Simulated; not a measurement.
# Lu4Zn4As6, a composed functional: a self-consistent calculation at fixed positions

Program: an electronic-structure code (development build), plane waves with its own PAW datasets. The cell is a known structure type with other elements put in, at an estimated volume. It was generated, and needn't be a real material.

## Input

Lengths are in Å, energies in eV and positions fractional. Keys for the starting density, mixing and convergence are left out.

```yaml
crystal:
  lattice:
    - [0.0, 4.052011, 0.0]
    - [7.633588, -2.026005, 0.0]
    - [-0.905346, 2.026005, -9.084408]
  atoms:
    - { symbol: Lu, position: [0.26674, 0.86919, 0.33571] }
    - { symbol: Lu, position: [0.73326, 0.13081, 0.66429] }
    - { symbol: Lu, position: [0.39395, 0.73768, 0.94978] }
    - { symbol: Lu, position: [0.60605, 0.26232, 0.05022] }
    - { symbol: Zn, position: [0.04012, 0.76594, 0.6857] }
    - { symbol: Zn, position: [0.95988, 0.23406, 0.3143] }
    - { symbol: Zn, position: [0.41019, 0.47324, 0.65286] }
    - { symbol: Zn, position: [0.58981, 0.52676, 0.34714] }
    - { symbol: As, position: [0.07743, 0.02999, 0.87513] }
    - { symbol: As, position: [0.92257, 0.97001, 0.12487] }
    - { symbol: As, position: [0.15341, 0.50649, 0.19967] }
    - { symbol: As, position: [0.84659, 0.49351, 0.80033] }
    - { symbol: As, position: [0.38709, 0.2341, 0.45992] }
    - { symbol: As, position: [0.61291, 0.7659, 0.54008] }
kpoints:
  mp_grid: { grid: [5, 3, 2], shift: [0.0, 0.0, 0.0] }
magnetization:
  spin_polarized: false
scf:
  occupations: { method: fermi_dirac }
  lower_state_search: "off"
hamiltonian:
  pseudopotentials: { kind: paw }
  xc: { exchange: { slater: 0.49, b88: 0.51 }, correlation: pbesol }
basis:
  ecutwfc: 420
```

## Result

- Free energy: -100398.2574 eV per cell, -7171.3041 eV per atom (its zero depends on the PAW datasets)
- Energy extrapolated to zero smearing: -100398.1531 eV per cell
- Valence electrons: 238
- k-points at the start of the run: 16
- Spin: not polarised

Electrons near each atom are the smooth valence density's integral over a sphere (radii in Å: Lu 1.40, Zn 1.40, As 1.40). The spheres may overlap, only waves up to 11 Å⁻¹ are summed, and the values aren't ionic charges.

| Atom | Electrons |
|---|---|
| Lu 1 | 22.86 |
| Lu 2 | 22.86 |
| Lu 3 | 22.81 |
| Lu 4 | 22.81 |
| Zn 5 | 11.55 |
| Zn 6 | 11.55 |
| Zn 7 | 11.51 |
| Zn 8 | 11.51 |
| As 9 | 14.26 |
| As 10 | 14.26 |
| As 11 | 14.30 |
| As 12 | 14.30 |
| As 13 | 14.36 |
| As 14 | 14.36 |

Long-wave Fourier components of the smooth valence density, as its integral over the cell times exp(-iG·r), in electrons:

| h k l | d, Å | Re | Im |
|---|---|---|---|
| 0 0 1 | 9.084 | 0.09 | 0.00 |
| 0 1 0 | 7.596 | 10.5 | 0.00 |
| 0 1 -1 | 6.134 | 4.74 | 0.00 |
| 0 1 1 | 5.562 | -4.28 | 0.00 |
| 0 0 2 | 4.542 | -5.38 | 0.00 |
| 0 1 -2 | 4.081 | 32.8 | 0.00 |
| 1 -1 1 | 3.848 | -16.1 | 0.00 |
| 1 0 0 | 3.848 | -16.1 | 0.00 |
| 1 0 1 | 3.807 | -16.6 | 0.00 |
| 1 -1 0 | 3.807 | -16.6 | 0.00 |
| 0 2 0 | 3.798 | -19.8 | 0.00 |
| 0 1 2 | 3.739 | -10.2 | 0.00 |
| 0 2 -1 | 3.635 | -22.7 | 0.00 |
| 0 2 1 | 3.387 | 33.7 | 0.00 |

This state isn't known to be the ground state.
